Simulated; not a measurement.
# SiMg2O4Cl, PBE: a self-consistent calculation at fixed positions

Program: an electronic-structure code (development build), plane waves with its own PAW datasets. The cell is a crystal's, with a point defect. It was generated, and needn't be a real material.

## Input

Lengths are in Å, energies in eV and positions fractional. Keys for the starting density, mixing and convergence are left out.

```yaml
crystal:
  lattice:
    - [0.011005, 3.898907, -0.016931]
    - [3.914589, 0.011005, 0.00895]
    - [1.949473, 1.98016, -5.792616]
  atoms:
    - { symbol: Si, position: [0.980514, 0.013282, 0.008359] }
    - { symbol: Mg, position: [0.371704, 0.37591, 0.25527] }
    - { symbol: Mg, position: [0.59148, 0.640177, 0.749482] }
    - { symbol: O, position: [0.5233, 0.010566, 0.995456] }
    - { symbol: O, position: [0.006727, 0.533378, 0.98771] }
    - { symbol: O, position: [0.187677, 0.15456, 0.667253] }
    - { symbol: O, position: [0.838166, 0.857043, 0.326228] }
    - { symbol: Cl, position: [0.301789, 0.789593, 0.454661] }
kpoints:
  mp_grid: { grid: [5, 5, 3], shift: [0.0, 0.0, 0.0] }
magnetization:
  spin_polarized: false
scf:
  occupations: { method: fermi_dirac }
  lower_state_search: "off"
hamiltonian:
  pseudopotentials: { kind: paw }
  xc: pbe
basis:
  ecutwfc: 420
```

## Result

- Free energy: -7832.4484 eV per cell, -979.0561 eV per atom (its zero depends on the PAW datasets)
- Energy extrapolated to zero smearing: -7832.4212 eV per cell
- Valence electrons: 55
- k-points at the start of the run: 38
- Spin: not polarised

Electrons near each atom are the smooth valence density's integral over a sphere (radii in Å: Si 1.40, Mg 1.40, O 0.95, Cl 1.28). The spheres may overlap, only waves up to 11 Å⁻¹ are summed, and the values aren't ionic charges.

| Atom | Electrons |
|---|---|
| Si 1 | 4.57 |
| Mg 2 | 9.15 |
| Mg 3 | 8.83 |
| O 4 | 5.75 |
| O 5 | 5.72 |
| O 6 | 5.62 |
| O 7 | 5.68 |
| Cl 8 | 6.57 |

Long-wave Fourier components of the smooth valence density, as its integral over the cell times exp(-iG·r), in electrons:

| h k l | d, Å | Re | Im |
|---|---|---|---|
| 0 0 1 | 5.788 | 2.52 | -1.21 |
| 0 1 0 | 3.713 | -1.63 | 5.11 |
| 1 0 1 | 3.705 | -2.11 | 4.18 |
| 0 1 1 | 3.703 | -5.10 | -3.40 |
| 1 0 0 | 3.685 | -7.06 | -5.41 |
| 0 0 2 | 2.894 | -6.45 | 2.87 |
| 1 1 1 | 2.770 | 11.2 | 2.29 |
| 1 0 2 | 2.755 | 3.78 | -0.79 |
| 1 -1 0 | 2.755 | 10.7 | 1.91 |
| 0 1 -1 | 2.755 | 1.06 | -1.73 |
| 0 1 2 | 2.742 | 0.69 | 2.14 |
| 1 0 -1 | 2.731 | 2.79 | 4.90 |
| 1 1 2 | 2.502 | -9.88 | 1.28 |
| 1 -1 1 | 2.497 | -9.39 | -0.38 |

This state isn't known to be the ground state.
